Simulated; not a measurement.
# As2La2Be2, PBEsol: a self-consistent calculation at fixed positions

Program: an electronic-structure code (development build), plane waves with its own PAW datasets. The cell is a known structure type with other elements put in, at an estimated volume. It was generated, and needn't be a real material.

## Input

Lengths are in Å, energies in eV and positions fractional. Keys for the starting density, mixing and convergence are left out.

```yaml
crystal:
  lattice:
    - [4.26208, 0.0, 0.0]
    - [0.0, 4.26208, 0.0]
    - [0.0, 0.0, 7.070119]
  atoms:
    - { symbol: As, position: [0.0, 0.5, 0.7783] }
    - { symbol: As, position: [0.5, 0.0, 0.2217] }
    - { symbol: La, position: [0.0, 0.5, 0.353] }
    - { symbol: La, position: [0.5, 0.0, 0.647] }
    - { symbol: Be, position: [0.0, 0.0, 0.0] }
    - { symbol: Be, position: [0.5, 0.5, 0.0] }
kpoints:
  mp_grid: { grid: [4, 4, 3], shift: [0.5, 0.5, 0.0] }
magnetization:
  spin_polarized: false
scf:
  occupations: { method: fermi_dirac }
  lower_state_search: "off"
hamiltonian:
  pseudopotentials: { kind: paw }
  xc: pbesol
basis:
  ecutwfc: 420
```

## Result

- Free energy: -22131.7655 eV per cell, -3688.6276 eV per atom (its zero depends on the PAW datasets)
- Energy extrapolated to zero smearing: -22131.6995 eV per cell
- Valence electrons: 56
- k-points at the start of the run: 6
- Spin: not polarised

Electrons near each atom are the smooth valence density's integral over a sphere (radii in Å: As 1.40, La 1.40, Be 1.31). The spheres may overlap, only waves up to 11 Å⁻¹ are summed, and the values aren't ionic charges.

| Atom | Electrons |
|---|---|
| As 1 | 14.09 |
| As 2 | 14.09 |
| La 3 | 8.31 |
| La 4 | 8.31 |
| Be 5 | 1.46 |
| Be 6 | 1.46 |

Long-wave Fourier components of the smooth valence density, as its integral over the cell times exp(-iG·r), in electrons:

| h k l | d, Å | Re | Im |
|---|---|---|---|
| 0 0 1 | 7.070 | -2.82 | 0.00 |
| 0 1 1 | 3.650 | 0.00 | -13.7 |
| 0 1 -1 | 3.650 | 0.00 | 13.7 |
| 1 0 1 | 3.650 | 0.00 | 13.7 |
| 1 0 -1 | 3.650 | 0.00 | -13.7 |
| 0 0 2 | 3.535 | -22.1 | 0.00 |
| 1 1 0 | 3.014 | -27.1 | 0.00 |
| 1 -1 0 | 3.014 | -27.1 | 0.00 |
| 1 1 1 | 2.772 | 1.46 | 0.00 |
| 1 1 -1 | 2.772 | 1.46 | 0.00 |
| 1 -1 1 | 2.772 | 1.46 | 0.00 |
| 1 -1 -1 | 2.772 | 1.46 | 0.00 |
| 0 1 2 | 2.721 | 0.00 | -12.9 |
| 0 1 -2 | 2.721 | 0.00 | 12.9 |

This state isn't known to be the ground state.
